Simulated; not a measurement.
# Ba2Na2O6B2, r2SCAN: a self-consistent calculation at fixed positions

Program: an electronic-structure code (development build), plane waves with its own PAW datasets. The cell is a slab in vacuum. It was generated, and needn't be a real material.

## Input

Lengths are in Å, energies in eV and positions fractional. Keys for the starting density, mixing and convergence are left out.

```yaml
crystal:
  lattice:
    - [5.698287, 0.0, 0.0]
    - [0.89755, -6.327896, 0.0]
    - [0.0, 0.0, 15.241216]
  atoms:
    - { symbol: Ba, position: [0.048164, 0.308636, 0.246297] }
    - { symbol: Ba, position: [0.543798, 0.757447, 0.133566] }
    - { symbol: Na, position: [0.0315, 0.032585, 0.020073] }
    - { symbol: Na, position: [0.032496, 0.54167, 0.035609] }
    - { symbol: O, position: [0.197262, 0.884603, 0.293891] }
    - { symbol: O, position: [0.339089, 0.19121, 0.089677] }
    - { symbol: O, position: [0.033059, 0.74235, 0.148152] }
    - { symbol: O, position: [0.753847, 0.307831, 0.08201] }
    - { symbol: O, position: [0.504208, 0.360461, 0.219768] }
    - { symbol: O, position: [0.821478, 0.768658, 0.291119] }
    - { symbol: B, position: [0.027686, 0.785163, 0.251066] }
    - { symbol: B, position: [0.538863, 0.30391, 0.126052] }
kpoints:
  mp_grid: { grid: [3, 3, 1], shift: [0.0, 0.0, 0.0] }
magnetization:
  spin_polarized: false
scf:
  occupations: { method: cold, width: 0.0243 }
  lower_state_search: "off"
hamiltonian:
  pseudopotentials: { kind: paw }
  xc: r2scan
basis:
  ecutwfc: 500
```

## Result

- Free energy: -18640.3051 eV per cell, -1553.3588 eV per atom (its zero depends on the PAW datasets)
- Energy extrapolated to zero smearing: -18640.3058 eV per cell
- Valence electrons: 80
- k-points at the start of the run: 5
- Spin: not polarised

Electrons near each atom are the smooth valence density's integral over a sphere (radii in Å: Ba 1.40, Na 1.40, O 0.95, B 1.15). The spheres may overlap, only waves up to 11 Å⁻¹ are summed, and the values aren't ionic charges.

| Atom | Electrons |
|---|---|
| Ba 1 | 7.29 |
| Ba 2 | 7.32 |
| Na 3 | 8.22 |
| Na 4 | 8.35 |
| O 5 | 5.75 |
| O 6 | 5.70 |
| O 7 | 5.70 |
| O 8 | 5.80 |
| O 9 | 5.73 |
| O 10 | 5.79 |
| B 11 | 4.80 |
| B 12 | 4.36 |

Long-wave Fourier components of the smooth valence density, as its integral over the cell times exp(-iG·r), in electrons:

| h k l | d, Å | Re | Im |
|---|---|---|---|
| 0 0 1 | 15.241 | 37.4 | -53.2 |
| 0 0 2 | 7.621 | -7.77 | -29.0 |
| 0 1 0 | 6.328 | -1.32 | 1.18 |
| 0 1 1 | 5.844 | 1.29 | -4.09 |
| 0 1 -1 | 5.844 | -6.20 | -7.97 |
| 1 0 0 | 5.642 | 16.6 | -3.63 |
| 1 0 1 | 5.291 | 6.20 | -7.59 |
| 1 0 -1 | 5.291 | 10.2 | 5.08 |
| 0 0 3 | 5.080 | 5.43 | -5.36 |
| 0 1 2 | 4.868 | -4.21 | -1.29 |
| 0 1 -2 | 4.868 | 7.28 | -13.1 |
| 1 1 0 | 4.540 | 0.76 | 2.22 |
| 1 0 2 | 4.534 | 6.39 | 3.51 |
| 1 0 -2 | 4.534 | 5.28 | -3.10 |

This state isn't known to be the ground state.
